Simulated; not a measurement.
# Sn4P3, LDA with spin-orbit coupling: a self-consistent calculation at fixed positions

Program: an electronic-structure code (development build), plane waves with its own PAW datasets. The cell is a crystal's, with a point defect. It was generated, and needn't be a real material.

## Input

Lengths are in Å, energies in eV and positions fractional. Keys for the starting density, mixing and convergence are left out.

```yaml
crystal:
  lattice:
    - [1.836114, 5.730708, 2.923672]
    - [5.635226, -1.908291, 2.838405]
    - [1.873328, 1.863456, -2.857416]
  atoms:
    - { symbol: Sn, position: [0.996568, 0.989536, 0.014256] }
    - { symbol: Sn, position: [0.996583, 0.495329, 0.483644] }
    - { symbol: Sn, position: [0.522038, 0.237048, 0.73602] }
    - { symbol: Sn, position: [0.50026, 0.75342, 0.25469] }
    - { symbol: P, position: [0.202499, 0.097594, 0.489565] }
    - { symbol: P, position: [0.707528, 0.361855, 0.213954] }
    - { symbol: P, position: [0.714137, 0.856309, 0.691757] }
kpoints:
  mp_grid: { grid: [3, 3, 5], shift: [0.0, 0.5, 0.0] }
magnetization:
  noncollinear: true
  spin_orbit: true
scf:
  occupations: { method: fermi_dirac, width: 0.0951 }
hamiltonian:
  pseudopotentials: { kind: paw_fr }
  xc: lda
basis:
  ecutwfc: 420
```

## Result

- Free energy: -25703.3645 eV per cell, -3671.9092 eV per atom (its zero depends on the PAW datasets)
- Energy extrapolated to zero smearing: -25703.3232 eV per cell
- Valence electrons: 71
- k-points at the start of the run: 23
- Spin: spinor wavefunctions, with every site's spin moment under 0.01 μB

Electrons near each atom are the smooth valence density's integral over a sphere (radii in Å: Sn 1.40, P 1.39). The spheres may overlap, only waves up to 11 Å⁻¹ are summed, and the values aren't ionic charges.

| Atom | Electrons |
|---|---|
| Sn 1 | 12.34 |
| Sn 2 | 12.17 |
| Sn 3 | 12.38 |
| Sn 4 | 12.33 |
| P 5 | 4.55 |
| P 6 | 4.63 |
| P 7 | 4.61 |

Long-wave Fourier components of the smooth valence density, as its integral over the cell times exp(-iG·r), in electrons:

| h k l | d, Å | Re | Im |
|---|---|---|---|
| 0 1 0 | 6.467 | 4.42 | -1.73 |
| 1 0 0 | 6.406 | -0.65 | 6.10 |
| 1 1 0 | 5.054 | -0.71 | -2.88 |
| 1 -1 0 | 4.173 | 0.12 | -2.06 |
| 0 0 1 | 3.781 | -4.09 | -2.21 |
| 1 0 1 | 3.649 | -0.90 | 0.33 |
| 0 1 -1 | 3.393 | 0.59 | -1.66 |
| 0 2 0 | 3.233 | -0.14 | 2.72 |
| 1 1 1 | 3.213 | -0.20 | -0.61 |
| 2 0 0 | 3.203 | 28.7 | -4.67 |
| 0 1 1 | 3.149 | 28.4 | 4.42 |
| 1 -1 1 | 3.144 | 28.3 | 0.90 |
| 1 2 0 | 3.135 | 28.5 | -1.06 |
| 2 1 0 | 3.114 | -3.39 | 0.55 |

This state isn't known to be the ground state.
